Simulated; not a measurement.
# LaB2Au2, a composed functional: a self-consistent calculation at fixed positions

Program: an electronic-structure code (development build), plane waves with its own PAW datasets. The cell is a known structure type with other elements put in, then strained and with its atoms displaced. It was generated, and needn't be a real material.

## Input

Lengths are in Å, energies in eV and positions fractional. Keys for the starting density, mixing and convergence are left out.

```yaml
crystal:
  lattice:
    - [0.102996, 4.042483, -0.017085]
    - [3.865095, 0.102996, -0.028266]
    - [2.01722, 2.092791, -4.871845]
  atoms:
    - { symbol: La, position: [0.98942, 0.980658, 0.024282] }
    - { symbol: B, position: [0.388358, 0.377086, 0.220959] }
    - { symbol: B, position: [0.633663, 0.608416, 0.781275] }
    - { symbol: Au, position: [0.76077, 0.233056, 0.496307] }
    - { symbol: Au, position: [0.237593, 0.729001, 0.509875] }
kpoints:
  mp_grid: { grid: [5, 5, 4], shift: [0.0, 0.0, 0.5] }
magnetization:
  spin_polarized: false
scf:
  occupations: { method: fermi_dirac }
  lower_state_search: "off"
hamiltonian:
  pseudopotentials: { kind: paw }
  xc: { exchange: pbe, correlation: lda }
basis:
  ecutwfc: 420
```

## Result

- Free energy: -33117.1696 eV per cell, -6623.4339 eV per atom (its zero depends on the PAW datasets)
- Energy extrapolated to zero smearing: -33117.1196 eV per cell
- Valence electrons: 55
- k-points at the start of the run: 50
- Spin: not polarised

Electrons near each atom are the smooth valence density's integral over a sphere (radii in Å: La 1.40, B 1.15, Au 1.40). The spheres may overlap, only waves up to 11 Å⁻¹ are summed, and the values aren't ionic charges.

| Atom | Electrons |
|---|---|
| La 1 | 8.37 |
| B 2 | 2.66 |
| B 3 | 2.65 |
| Au 4 | 18.19 |
| Au 5 | 18.19 |

Long-wave Fourier components of the smooth valence density, as its integral over the cell times exp(-iG·r), in electrons:

| h k l | d, Å | Re | Im |
|---|---|---|---|
| 0 0 1 | 4.849 | -23.1 | -0.52 |
| 1 0 1 | 3.738 | 1.70 | -0.23 |
| 1 0 0 | 3.718 | 4.88 | 0.56 |
| 0 1 1 | 3.604 | 1.70 | -0.35 |
| 0 1 0 | 3.570 | 2.24 | 0.47 |
| 1 1 1 | 2.866 | -16.1 | -2.32 |
| 1 -1 0 | 2.721 | -15.6 | 1.98 |
| 1 0 2 | 2.533 | 3.28 | -0.72 |
| 1 0 -1 | 2.514 | 1.51 | 0.49 |
| 0 1 2 | 2.495 | 4.95 | -0.36 |
| 1 1 2 | 2.485 | 22.6 | 1.31 |
| 0 1 -1 | 2.462 | 4.53 | 0.92 |
| 1 1 0 | 2.450 | 21.5 | 2.85 |
| 0 0 2 | 2.424 | 19.3 | -1.48 |

This state isn't known to be the ground state.
